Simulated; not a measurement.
# CHf, PBE: a self-consistent calculation at fixed positions

Program: an electronic-structure code (development build), plane waves with its own PAW datasets. The cell is a known structure type with other elements put in, then strained and with its atoms displaced. It was generated, and needn't be a real material.

## Input

Lengths are in Å, energies in eV and positions fractional. Keys for the starting density, mixing and convergence are left out.

```yaml
crystal:
  lattice:
    - [0.023656, 2.471707, 2.420577]
    - [2.44023, 0.029614, 2.414618]
    - [2.475189, 2.500708, -0.005345]
  atoms:
    - { symbol: C, position: [0.870803, 0.953031, 0.034039] }
    - { symbol: Hf, position: [0.569968, 0.402859, 0.485213] }
kpoints:
  mp_grid: { grid: [6, 6, 6], shift: [0.0, 0.0, 0.5] }
magnetization:
  spin_polarized: false
scf:
  occupations: { method: fermi_dirac }
  lower_state_search: "off"
hamiltonian:
  pseudopotentials: { kind: paw }
  xc: pbe
basis:
  ecutwfc: 420
```

## Result

- Free energy: -15973.1983 eV per cell, -7986.5992 eV per atom (its zero depends on the PAW datasets)
- Energy extrapolated to zero smearing: -15973.1983 eV per cell
- Valence electrons: 30
- k-points at the start of the run: 108
- Spin: not polarised

Electrons near each atom are the smooth valence density's integral over a sphere (radii in Å: C 1.06, Hf 1.40). The spheres may overlap, only waves up to 11 Å⁻¹ are summed, and the values aren't ionic charges.

| Atom | Electrons |
|---|---|
| C 1 | 3.86 |
| Hf 2 | 24.15 |

Long-wave Fourier components of the smooth valence density, as its integral over the cell times exp(-iG·r), in electrons:

| h k l | d, Å | Re | Im |
|---|---|---|---|
| 0 0 1 | 2.850 | -14.4 | -2.06 |
| 1 1 1 | 2.842 | -14.7 | -2.54 |
| 1 0 0 | 2.806 | -13.5 | 8.80 |
| 0 1 0 | 2.797 | -11.4 | -8.83 |
| 1 0 1 | 2.471 | 15.7 | -4.00 |
| 0 1 1 | 2.445 | 13.2 | 9.76 |
| 1 1 0 | 2.420 | 15.3 | 4.16 |
| 1 1 2 | 1.759 | 10.2 | 4.08 |
| 2 1 1 | 1.729 | 9.73 | -0.99 |
| 0 1 -1 | 1.729 | 9.26 | 5.28 |
| 1 0 -1 | 1.724 | 8.96 | -4.39 |
| 1 -1 0 | 1.718 | 5.58 | -8.21 |
| 1 2 1 | 1.716 | 6.57 | 8.23 |
| 1 0 2 | 1.496 | -7.26 | 2.09 |

This state isn't known to be the ground state.
